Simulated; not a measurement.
# O14Sr2Al4B4, r2SCAN: a self-consistent calculation at fixed positions

Program: an electronic-structure code (development build), plane waves with its own PAW datasets. The cell is strained, with displaced atoms. It was generated, and needn't be a real material.

## Input

Lengths are in Å, energies in eV and positions fractional. Keys for the starting density, mixing and convergence are left out.

```yaml
crystal:
  lattice:
    - [7.42417, 4.267496, 0.02449]
    - [-2.482611, 4.281158, 0.020038]
    - [2.478344, 1.462239, 8.023793]
  atoms:
    - { symbol: O, position: [0.997931, 0.495983, 0.502282] }
    - { symbol: O, position: [0.501743, 0.003686, 0.499303] }
    - { symbol: O, position: [0.264142, 0.2219, 0.794521] }
    - { symbol: O, position: [0.760006, 0.722775, 0.793968] }
    - { symbol: O, position: [0.358241, 0.680616, 0.795574] }
    - { symbol: O, position: [0.860862, 0.178593, 0.793961] }
    - { symbol: O, position: [0.082931, 0.604024, 0.790623] }
    - { symbol: O, position: [0.585123, 0.095419, 0.788594] }
    - { symbol: O, position: [0.138168, 0.182708, 0.20704] }
    - { symbol: O, position: [0.639381, 0.68102, 0.205663] }
    - { symbol: O, position: [0.41862, 0.102579, 0.203142] }
    - { symbol: O, position: [0.917955, 0.595997, 0.207698] }
    - { symbol: O, position: [0.23625, 0.720964, 0.214926] }
    - { symbol: O, position: [0.732967, 0.221486, 0.211206] }
    - { symbol: Sr, position: [0.002964, 0.99495, 0.99928] }
    - { symbol: Sr, position: [0.498065, 0.493085, 0.003945] }
    - { symbol: Al, position: [0.430642, 0.999123, 0.708388] }
    - { symbol: Al, position: [0.930733, 0.498855, 0.709898] }
    - { symbol: Al, position: [0.071722, 0.494366, 0.290334] }
    - { symbol: Al, position: [0.573761, 0.007746, 0.286406] }
    - { symbol: B, position: [0.267434, 0.001134, 0.202283] }
    - { symbol: B, position: [0.766109, 0.501402, 0.200359] }
    - { symbol: B, position: [0.237839, 0.500204, 0.790322] }
    - { symbol: B, position: [0.736985, 0.006267, 0.795331] }
kpoints:
  mp_grid: { grid: [3, 4, 3], shift: [0.0, 0.5, 0.5] }
magnetization:
  spin_polarized: false
scf:
  occupations: { method: fermi_dirac, width: 0.0313 }
  lower_state_search: "off"
hamiltonian:
  pseudopotentials: { kind: paw }
  xc: r2scan
basis:
  ecutwfc: 500
```

## Result

- Free energy: -17894.3435 eV per cell, -745.5976 eV per atom (its zero depends on the PAW datasets)
- Energy extrapolated to zero smearing: -17894.3435 eV per cell
- Valence electrons: 128
- k-points at the start of the run: 18
- Spin: not polarised

Electrons near each atom are the smooth valence density's integral over a sphere (radii in Å: O 0.95, Sr 1.40, Al 1.40, B 1.15). The spheres may overlap, only waves up to 11 Å⁻¹ are summed, and the values aren't ionic charges.

| Atom | Electrons |
|---|---|
| O 1 | 5.90 |
| O 2 | 5.89 |
| O 3 | 5.96 |
| O 4 | 5.94 |
| O 5 | 5.98 |
| O 6 | 6.00 |
| O 7 | 5.95 |
| O 8 | 5.97 |
| O 9 | 5.96 |
| O 10 | 5.95 |
| O 11 | 5.97 |
| O 12 | 5.95 |
| O 13 | 5.96 |
| O 14 | 5.99 |
| Sr 15 | 8.00 |
| Sr 16 | 8.01 |
| Al 17 | 4.67 |
| Al 18 | 4.67 |
| Al 19 | 4.73 |
| Al 20 | 4.76 |
| B 21 | 4.93 |
| B 22 | 4.97 |
| B 23 | 5.01 |
| B 24 | 5.14 |

Long-wave Fourier components of the smooth valence density, as its integral over the cell times exp(-iG·r), in electrons:

| h k l | d, Å | Re | Im |
|---|---|---|---|
| 1 0 0 | 8.052 | -0.16 | -0.01 |
| 0 0 1 | 8.015 | 24.1 | -0.11 |
| 1 0 1 | 6.994 | -0.24 | 0.09 |
| 0 1 0 | 4.949 | 0.05 | -0.45 |
| 1 0 -1 | 4.907 | -0.20 | -0.57 |
| 1 -1 0 | 4.228 | -12.3 | -0.45 |
| 0 1 1 | 4.226 | -0.34 | 0.67 |
| 2 0 1 | 4.219 | -12.2 | -0.23 |
| 1 1 0 | 4.204 | -12.1 | 1.08 |
| 1 0 2 | 4.204 | 0.25 | 0.47 |
| 0 1 -1 | 4.196 | 0.54 | -0.44 |
| 1 1 1 | 4.043 | 5.40 | 0.26 |
| 1 -1 1 | 4.037 | 6.20 | -0.75 |
| 2 0 0 | 4.026 | 5.33 | -0.61 |

This state isn't known to be the ground state.
